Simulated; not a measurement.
# Li4O4, PBE: a self-consistent calculation at fixed positions

Program: an electronic-structure code (development build), plane waves with its own PAW datasets. The cell is strained, with displaced atoms. It was generated, and needn't be a real material.

## Input

Lengths are in Å, energies in eV and positions fractional. Keys for the starting density, mixing and convergence are left out.

```yaml
crystal:
  lattice:
    - [1.580272, 2.796758, -0.096314]
    - [-1.509638, 2.755977, 0.003315]
    - [-0.243216, -0.131076, 7.77496]
  atoms:
    - { symbol: Li, position: [0.324124, 0.332114, 0.247558] }
    - { symbol: Li, position: [0.666583, 0.660063, 0.753723] }
    - { symbol: Li, position: [0.995503, 0.988077, 0.001928] }
    - { symbol: Li, position: [0.980961, 0.012934, 0.493665] }
    - { symbol: O, position: [0.319791, 0.342722, 0.854153] }
    - { symbol: O, position: [0.666073, 0.666892, 0.349857] }
    - { symbol: O, position: [0.34679, 0.320291, 0.654006] }
    - { symbol: O, position: [0.672165, 0.671086, 0.149355] }
kpoints:
  mp_grid: { grid: [7, 7, 3], shift: [0.5, 0.5, 0.0] }
magnetization:
  spin_polarized: false
scf:
  occupations: { method: cold, width: 0.0234 }
  lower_state_search: "off"
hamiltonian:
  pseudopotentials: { kind: paw }
  xc: pbe
basis:
  ecutwfc: 420
```

## Result

- Free energy: -3089.7704 eV per cell, -386.2213 eV per atom (its zero depends on the PAW datasets)
- Energy extrapolated to zero smearing: -3089.7704 eV per cell
- Valence electrons: 36
- k-points at the start of the run: 74
- Spin: not polarised

Electrons near each atom are the smooth valence density's integral over a sphere (radii in Å: Li 1.40, O 0.95). The spheres may overlap, only waves up to 11 Å⁻¹ are summed, and the values aren't ionic charges.

| Atom | Electrons |
|---|---|
| Li 1 | 4.21 |
| Li 2 | 4.20 |
| Li 3 | 3.23 |
| Li 4 | 3.17 |
| O 5 | 5.64 |
| O 6 | 5.64 |
| O 7 | 5.63 |
| O 8 | 5.64 |

Long-wave Fourier components of the smooth valence density, as its integral over the cell times exp(-iG·r), in electrons:

| h k l | d, Å | Re | Im |
|---|---|---|---|
| 0 0 1 | 7.760 | 0.37 | -0.12 |
| 0 0 2 | 3.880 | -6.10 | 0.29 |
| 1 1 0 | 2.775 | -6.87 | 0.23 |
| 1 0 0 | 2.724 | -6.20 | 0.31 |
| 0 1 0 | 2.669 | -6.13 | -0.02 |
| 1 1 -1 | 2.640 | 7.64 | 0.10 |
| 1 0 -1 | 2.630 | -7.72 | -0.17 |
| 0 0 3 | 2.587 | 0.05 | -0.30 |
| 1 1 1 | 2.586 | -8.09 | 0.45 |
| 0 1 1 | 2.554 | 7.53 | 0.17 |
| 1 0 1 | 2.515 | 7.91 | -0.68 |
| 0 1 -1 | 2.494 | -7.98 | 0.50 |
| 1 0 -2 | 2.308 | 6.58 | -0.16 |
| 1 1 -2 | 2.292 | 6.90 | 0.15 |

This state isn't known to be the ground state.
